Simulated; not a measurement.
# NbTm, r2SCAN: a self-consistent calculation at fixed positions

Program: an electronic-structure code (development build), plane waves with its own PAW datasets. The cell is a known structure type with other elements put in, at an estimated volume. It was generated, and needn't be a real material.

## Input

Lengths are in Å, energies in eV and positions fractional. Keys for the starting density, mixing and convergence are left out.

```yaml
crystal:
  lattice:
    - [0.0, 2.701884, 2.701884]
    - [2.701884, 0.0, 2.701884]
    - [2.701884, 2.701884, 0.0]
  atoms:
    - { symbol: Nb, position: [0.0, 0.0, 0.0] }
    - { symbol: Tm, position: [0.5, 0.5, 0.5] }
kpoints:
  mp_grid: { grid: [6, 6, 6], shift: [0.0, 0.0, 0.0] }
magnetization:
  spin_polarized: false
scf:
  occupations: { method: fermi_dirac }
  lower_state_search: "off"
hamiltonian:
  pseudopotentials: { kind: paw }
  xc: r2scan
basis:
  ecutwfc: 500
```

## Result

- Free energy: -17482.8223 eV per cell, -8741.4112 eV per atom (its zero depends on the PAW datasets)
- Energy extrapolated to zero smearing: -17482.7359 eV per cell
- Valence electrons: 36
- k-points at the start of the run: 16
- Spin: not polarised

Electrons near each atom are the smooth valence density's integral over a sphere (radii in Å: Nb 1.40, Tm 1.40). The spheres may overlap, only waves up to 11 Å⁻¹ are summed, and the values aren't ionic charges.

| Atom | Electrons |
|---|---|
| Nb 1 | 11.68 |
| Tm 2 | 21.49 |

Long-wave Fourier components of the smooth valence density, as its integral over the cell times exp(-iG·r), in electrons:

| h k l | d, Å | Re | Im |
|---|---|---|---|
| 0 0 1 | 3.120 | -9.04 | 0.00 |
| 0 1 0 | 3.120 | -9.04 | 0.00 |
| 1 0 0 | 3.120 | -9.04 | 0.00 |
| 1 1 1 | 3.120 | -9.04 | 0.00 |
| 0 1 1 | 2.702 | 20.7 | 0.00 |
| 1 0 1 | 2.702 | 20.7 | 0.00 |
| 1 1 0 | 2.702 | 20.7 | 0.00 |
| 0 1 -1 | 1.911 | 14.5 | 0.00 |
| 1 0 -1 | 1.911 | 14.5 | 0.00 |
| 1 1 2 | 1.911 | 14.5 | 0.00 |
| 1 2 1 | 1.911 | 14.5 | 0.00 |
| 1 -1 0 | 1.911 | 14.5 | 0.00 |
| 2 1 1 | 1.911 | 14.5 | 0.00 |
| 0 1 2 | 1.629 | -6.80 | 0.00 |

This state isn't known to be the ground state.
